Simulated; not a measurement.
# Fe2Ti2O6, r2SCAN: a self-consistent calculation at fixed positions

Program: an electronic-structure code (development build), plane waves with its own PAW datasets. The cell matches entry 9000907 of the Crystallography Open Database, at 0.975 times its volume per atom.

## Input

Lengths are in Å, energies in eV and positions fractional. Keys for the starting density, mixing and convergence are left out.

```yaml
crystal:
  lattice:
    - [5.064135, 0.0, 0.0]
    - [-2.532067, 4.385672, 0.0]
    - [-2.532067, 1.461887, 4.669126]
  atoms:
    - { symbol: Fe, position: [0.35605, 0.64395, 0.06815] }
    - { symbol: Fe, position: [0.64395, 0.35605, 0.93185] }
    - { symbol: Ti, position: [0.14676, 0.85324, 0.44028] }
    - { symbol: Ti, position: [0.85324, 0.14676, 0.55972] }
    - { symbol: O, position: [0.56275, 0.77953, 0.73437] }
    - { symbol: O, position: [0.22047, 0.04885, 0.73437] }
    - { symbol: O, position: [0.95115, 0.43725, 0.73437] }
    - { symbol: O, position: [0.43725, 0.22047, 0.26563] }
    - { symbol: O, position: [0.77953, 0.95115, 0.26563] }
    - { symbol: O, position: [0.04885, 0.56275, 0.26563] }
kpoints:
  mp_grid: { grid: [4, 4, 4], shift: [0.0, 0.0, 0.0] }
magnetization:
  spin_polarized: false
scf:
  occupations: { method: fermi_dirac }
  lower_state_search: "off"
hamiltonian:
  pseudopotentials: { kind: paw }
  xc: r2scan
basis:
  ecutwfc: 500
```

## Result

- Free energy: -17398.2547 eV per cell, -1739.8255 eV per atom (its zero depends on the PAW datasets)
- Energy extrapolated to zero smearing: -17398.2454 eV per cell
- Valence electrons: 92
- k-points at the start of the run: 14
- Spin: not polarised

Electrons near each atom are the smooth valence density's integral over a sphere (radii in Å: Fe 1.40, Ti 1.40, O 0.95). The spheres may overlap, only waves up to 11 Å⁻¹ are summed, and the values aren't ionic charges.

| Atom | Electrons |
|---|---|
| Fe 1 | 15.54 |
| Fe 2 | 15.54 |
| Ti 3 | 12.10 |
| Ti 4 | 12.10 |
| O 5 | 5.77 |
| O 6 | 5.77 |
| O 7 | 5.77 |
| O 8 | 5.77 |
| O 9 | 5.77 |
| O 10 | 5.77 |

Long-wave Fourier components of the smooth valence density, as its integral over the cell times exp(-iG·r), in electrons:

| h k l | d, Å | Re | Im |
|---|---|---|---|
| 0 0 1 | 4.669 | 4.27 | 0.00 |
| 1 -1 -1 | 4.185 | -3.35 | 0.00 |
| 0 1 0 | 4.185 | -3.35 | 0.00 |
| 1 0 0 | 4.185 | -3.35 | 0.00 |
| 1 -1 0 | 3.717 | -13.5 | 0.00 |
| 1 0 -1 | 3.717 | -13.5 | 0.00 |
| 0 1 1 | 3.717 | -13.5 | 0.00 |
| 0 1 -1 | 2.736 | -28.2 | 0.00 |
| 1 0 1 | 2.736 | -28.2 | 0.00 |
| 1 -1 -2 | 2.736 | -28.2 | 0.00 |
| 2 -1 -1 | 2.532 | 21.5 | 0.00 |
| 1 1 0 | 2.532 | 21.5 | 0.00 |
| 1 -2 -1 | 2.532 | 21.5 | 0.00 |
| 1 -1 1 | 2.361 | 1.37 | 0.00 |

This state isn't known to be the ground state.
